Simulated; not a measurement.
# Co2TbB2, PBE +U: a self-consistent calculation at fixed positions

Program: an electronic-structure code (development build), plane waves with its own PAW datasets. The cell is strained, with displaced atoms. It was generated, and needn't be a real material.

## Input

Lengths are in Å, energies in eV and positions fractional. Keys for the starting density, mixing and convergence are left out.

```yaml
crystal:
  lattice:
    - [0.010695, 3.544127, 0.014256]
    - [3.539791, 0.010695, -0.007679]
    - [1.78541, 1.758535, -4.622665]
  atoms:
    - { symbol: Co, position: [0.737603, 0.205806, 0.500067] }
    - { symbol: Co, position: [0.235094, 0.753118, 0.518002] }
    - { symbol: Tb, position: [0.973704, 0.927408, 0.982406] }
    - { symbol: B, position: [0.334925, 0.397767, 0.244515] }
    - { symbol: B, position: [0.608539, 0.633358, 0.714261] }
kpoints:
  mp_grid: { grid: [5, 5, 4], shift: [0.5, 0.5, 0.5] }
magnetization:
  spin_polarized: true
scf:
  occupations: { method: fermi_dirac }
hamiltonian:
  pseudopotentials: { kind: paw }
  xc: pbe
  hubbard:
    projectors: all-electron-ortho-atomic
    sites: [{ species: Co, l: d, u_eff: 2.63 }]
basis:
  ecutwfc: 420
```

## Result

- Free energy: -20505.2897 eV per cell, -4101.0579 eV per atom (its zero depends on the PAW datasets)
- Energy extrapolated to zero smearing: -20505.1883 eV per cell
- Valence electrons: 59
- k-points at the start of the run: 50
- Spin: collinear
- Total spin moment of the cell: about 6.1 μB

Electrons near each atom are the smooth valence density's integral over a sphere (radii in Å: Co 1.39, Tb 1.40, B 1.15). The spheres may overlap, only waves up to 11 Å⁻¹ are summed, and the values aren't ionic charges. The spin moments are the program's own, from other spheres that don't overlap.

| Atom | Electrons | Spin moment, μB |
|---|---|---|
| Co 1 | 17.46 | 0.07 |
| Co 2 | 17.50 | 0.08 |
| Tb 3 | 16.95 | 5.95 |
| B 4 | 2.78 | -0.01 |
| B 5 | 3.15 | -0.01 |

Long-wave Fourier components of the smooth valence density, as its integral over the cell times exp(-iG·r), in electrons:

| h k l | d, Å | Re | Im |
|---|---|---|---|
| 0 0 1 | 4.626 | -15.2 | 3.30 |
| 1 0 0 | 3.318 | 10.4 | 1.70 |
| 0 1 1 | 3.311 | 3.11 | 6.25 |
| 0 1 0 | 3.301 | 12.7 | 6.25 |
| 1 0 1 | 3.300 | 11.1 | 2.73 |
| 1 1 1 | 2.512 | -12.8 | 3.46 |
| 1 -1 0 | 2.497 | -11.2 | -1.24 |
| 1 0 -1 | 2.336 | 9.03 | 0.38 |
| 0 1 2 | 2.330 | 14.1 | 5.99 |
| 0 1 -1 | 2.320 | 7.71 | 2.42 |
| 1 0 2 | 2.317 | 7.21 | 4.00 |
| 0 0 2 | 2.313 | 28.3 | -0.92 |
| 1 1 0 | 2.210 | 27.0 | 9.33 |
| 1 -1 -1 | 2.205 | 27.8 | -3.13 |

This state isn't known to be the ground state. An open f shell has many self-consistent states, and a run often ends in a higher one.
